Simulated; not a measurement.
# Rh2YCuZn3, PBE +U: a self-consistent calculation at fixed positions

Program: an electronic-structure code (development build), plane waves with its own PAW datasets. The cell is a stack of two films. It was generated, and needn't be a real material.

## Input

Lengths are in Å, energies in eV and positions fractional. Keys for the starting density, mixing and convergence are left out.

```yaml
crystal:
  lattice:
    - [3.91887, -0.006065, -0.028348]
    - [0.006065, -3.850398, 0.013116]
    - [-0.066415, -0.03073, 9.046519]
  atoms:
    - { symbol: Rh, position: [0.250494, 0.563022, 0.128226], spin: 1.0 }
    - { symbol: Rh, position: [0.777676, 0.055103, 0.132155], spin: 1.0 }
    - { symbol: "Y", position: [0.292913, 0.018046, 0.394618], spin: 0.0 }
    - { symbol: Cu, position: [0.128613, 0.60454, 0.845142], spin: 1.0 }
    - { symbol: Zn, position: [0.606517, 0.152693, 0.824733], spin: 0.0 }
    - { symbol: Zn, position: [0.63438, 0.608046, 0.655373], spin: 0.0 }
    - { symbol: Zn, position: [0.103924, 0.169629, 0.645775], spin: 0.0 }
kpoints:
  mp_grid: { grid: [5, 5, 2], shift: [0.0, 0.5, 0.0] }
magnetization:
  spin_polarized: true
scf:
  occupations: { method: fermi_dirac }
hamiltonian:
  pseudopotentials: { kind: paw }
  xc: pbe
  hubbard:
    projectors: all-electron-ortho-atomic
    sites: [{ species: Cu, l: d, u_eff: 6.46 }]
basis:
  ecutwfc: 420
```

## Result

- Free energy: -33234.0264 eV per cell, -4747.7181 eV per atom (its zero depends on the PAW datasets)
- Energy extrapolated to zero smearing: -33233.9183 eV per cell
- Valence electrons: 100
- k-points at the start of the run: 26
- Spin: collinear
- Total spin moment of the cell: about 0.7 μB

Electrons near each atom are the smooth valence density's integral over a sphere (radii in Å: Rh 1.40, Y 1.40, Cu 1.40, Zn 1.40). The spheres may overlap, only waves up to 11 Å⁻¹ are summed, and the values aren't ionic charges. The spin moments are the program's own, from other spheres that don't overlap.

| Atom | Electrons | Spin moment, μB |
|---|---|---|
| Rh 1 | 16.03 | 0.34 |
| Rh 2 | 15.96 | 0.34 |
| Y 3 | 8.87 | -0.01 |
| Cu 4 | 18.53 | 0.00 |
| Zn 5 | 11.35 | 0.00 |
| Zn 6 | 11.43 | 0.00 |
| Zn 7 | 11.54 | 0.00 |

Eigenvalues of the Hubbard occupation matrices (spin up; spin down):

- Cu 4 3d: 0.99 0.99 0.99 0.99 0.99; 0.99 0.99 0.99 0.99 0.99

Long-wave Fourier components of the smooth valence density, as its integral over the cell times exp(-iG·r), in electrons:

| h k l | d, Å | Re | Im |
|---|---|---|---|
| 0 0 1 | 9.046 | 16.4 | 14.3 |
| 0 0 2 | 4.523 | -18.4 | -15.5 |
| 1 0 0 | 3.918 | 5.29 | -11.1 |
| 0 1 0 | 3.850 | -3.26 | -0.50 |
| 1 0 -1 | 3.615 | 5.15 | -2.57 |
| 1 0 1 | 3.577 | 3.91 | 2.90 |
| 0 1 1 | 3.551 | -7.87 | -7.40 |
| 0 1 -1 | 3.534 | -8.50 | 16.7 |
| 0 0 3 | 3.015 | -21.0 | -11.2 |
| 1 0 -2 | 2.983 | -11.0 | -1.63 |
| 0 1 2 | 2.942 | -0.34 | 0.69 |
| 1 0 2 | 2.940 | 11.1 | -2.25 |
| 0 1 -2 | 2.922 | 7.36 | 0.74 |
| 1 1 0 | 2.751 | 5.14 | 19.2 |

This state isn't known to be the ground state.
